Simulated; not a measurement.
# B4Zr2, PBE: a self-consistent calculation at fixed positions

Program: an electronic-structure code (development build), plane waves with its own PAW datasets. The cell is a known structure type with other elements put in, then strained and with its atoms displaced. It was generated, and needn't be a real material.

## Input

Lengths are in Å, energies in eV and positions fractional. Keys for the starting density, mixing and convergence are left out.

```yaml
crystal:
  lattice:
    - [3.159548, -0.075036, 0.032897]
    - [1.728945, -6.373918, 0.120499]
    - [-0.032596, 0.051859, -3.213048]
  atoms:
    - { symbol: B, position: [0.479101, 0.113136, 0.767646] }
    - { symbol: B, position: [0.570248, 0.876175, 0.249308] }
    - { symbol: Zr, position: [0.03417, 0.781829, 0.732758] }
    - { symbol: Zr, position: [0.868432, 0.224353, 0.18065] }
    - { symbol: B, position: [0.76945, 0.466437, 0.761153] }
    - { symbol: B, position: [0.216682, 0.521035, 0.265501] }
kpoints:
  mp_grid: { grid: [6, 3, 6], shift: [0.5, 0.0, 0.0] }
magnetization:
  spin_polarized: false
scf:
  occupations: { method: cold, width: 0.2308 }
  lower_state_search: "off"
hamiltonian:
  pseudopotentials: { kind: paw }
  xc: pbe
basis:
  ecutwfc: 420
```

## Result

- Free energy: -8986.6578 eV per cell, -1497.7763 eV per atom (its zero depends on the PAW datasets)
- Energy extrapolated to zero smearing: -8986.6652 eV per cell
- Valence electrons: 36
- k-points at the start of the run: 54
- Spin: not polarised

Electrons near each atom are the smooth valence density's integral over a sphere (radii in Å: B 1.15, Zr 1.40). The spheres may overlap, only waves up to 11 Å⁻¹ are summed, and the values aren't ionic charges.

| Atom | Electrons |
|---|---|
| B 1 | 3.00 |
| B 2 | 2.97 |
| Zr 3 | 10.78 |
| Zr 4 | 10.84 |
| B 5 | 2.82 |
| B 6 | 2.74 |

Long-wave Fourier components of the smooth valence density, as its integral over the cell times exp(-iG·r), in electrons:

| h k l | d, Å | Re | Im |
|---|---|---|---|
| 0 1 0 | 6.329 | 2.37 | -0.15 |
| 0 0 1 | 3.211 | 2.22 | 0.56 |
| 0 2 0 | 3.164 | -9.08 | 0.75 |
| 1 1 0 | 3.097 | 5.14 | 2.66 |
| 1 0 0 | 3.030 | 7.90 | 3.74 |
| 0 1 -1 | 2.901 | 8.84 | -3.59 |
| 0 1 1 | 2.828 | -7.70 | -2.76 |
| 1 2 0 | 2.586 | -7.23 | -1.60 |
| 1 -1 0 | 2.473 | -4.54 | -0.78 |
| 0 2 -1 | 2.291 | 0.54 | -0.60 |
| 1 1 -1 | 2.260 | 5.98 | -0.19 |
| 0 2 1 | 2.219 | -2.93 | -0.81 |
| 1 0 -1 | 2.216 | -1.91 | 0.16 |
| 1 1 1 | 2.200 | -3.59 | -2.47 |

This state isn't known to be the ground state.
